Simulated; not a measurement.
# Br2B6Pr4, a composed functional: a self-consistent calculation at fixed positions

Program: an electronic-structure code (development build), plane waves with its own PAW datasets. The cell is a crystal's, with a point defect. It was generated, and needn't be a real material.

## Input

Lengths are in Å, energies in eV and positions fractional. Keys for the starting density, mixing and convergence are left out.

```yaml
crystal:
  lattice:
    - [4.067442, -0.020019, -0.019309]
    - [-2.051058, 3.458596, 0.132329]
    - [-0.076376, 0.56031, 15.608286]
  atoms:
    - { symbol: Br, position: [0.971241, 0.987658, 0.501235] }
    - { symbol: B, position: [0.011416, 0.024899, 0.998455] }
    - { symbol: Br, position: [0.647661, 0.842341, 0.252207] }
    - { symbol: B, position: [0.844993, 0.67305, 0.753907] }
    - { symbol: B, position: [0.144117, 0.830181, 0.254774] }
    - { symbol: B, position: [0.311817, 0.147302, 0.742801] }
    - { symbol: B, position: [0.184229, 0.324414, 0.256115] }
    - { symbol: B, position: [0.857995, 0.170373, 0.752962] }
    - { symbol: Pr, position: [0.686783, 0.35078, 0.374622] }
    - { symbol: Pr, position: [0.313601, 0.668365, 0.873366] }
    - { symbol: Pr, position: [0.668448, 0.339411, 0.130472] }
    - { symbol: Pr, position: [0.314248, 0.652019, 0.625579] }
kpoints:
  mp_grid: { grid: [5, 5, 2], shift: [0.5, 0.0, 0.0] }
magnetization:
  spin_polarized: false
scf:
  occupations: { method: fermi_dirac }
  lower_state_search: "off"
hamiltonian:
  pseudopotentials: { kind: paw }
  xc: { exchange: { rpbe: 0.58, b88: 0.42 }, correlation: lyp }
total_charge: 1
basis:
  ecutwfc: 420
```

## Result

- Free energy: -34307.7772 eV per cell, -2858.9814 eV per atom (its zero depends on the PAW datasets)
- Energy extrapolated to zero smearing: -34307.0394 eV per cell
- Valence electrons: 83
- k-points at the start of the run: 26
- Spin: not polarised

Electrons near each atom are the smooth valence density's integral over a sphere (radii in Å: Br 1.40, B 1.15, Pr 1.40). The spheres may overlap, only waves up to 11 Å⁻¹ are summed, and the values aren't ionic charges.

| Atom | Electrons |
|---|---|
| Br 1 | 6.23 |
| B 2 | 2.23 |
| Br 3 | 7.05 |
| B 4 | 2.73 |
| B 5 | 3.11 |
| B 6 | 2.75 |
| B 7 | 3.13 |
| B 8 | 2.73 |
| Pr 9 | 10.61 |
| Pr 10 | 10.36 |
| Pr 11 | 10.47 |
| Pr 12 | 10.48 |

Long-wave Fourier components of the smooth valence density, as its integral over the cell times exp(-iG·r), in electrons:

| h k l | d, Å | Re | Im |
|---|---|---|---|
| 0 0 1 | 15.578 | -4.44 | -3.94 |
| 0 0 2 | 7.789 | -11.9 | 0.52 |
| 0 0 3 | 5.193 | -2.63 | 3.38 |
| 0 0 4 | 3.894 | -10.9 | -0.01 |
| 1 -1 0 | 3.516 | -6.54 | 1.46 |
| 1 0 0 | 3.487 | -4.81 | 1.11 |
| 1 -1 -1 | 3.463 | 10.0 | 0.69 |
| 0 1 0 | 3.442 | -6.47 | 1.67 |
| 1 0 1 | 3.424 | 13.9 | 1.27 |
| 0 1 1 | 3.413 | -12.9 | -0.83 |
| 1 -1 1 | 3.398 | -13.8 | -1.59 |
| 1 0 -1 | 3.383 | -17.9 | -3.00 |
| 0 1 -1 | 3.311 | 10.4 | 0.17 |
| 1 -1 -2 | 3.259 | 2.75 | 0.17 |

This state isn't known to be the ground state.
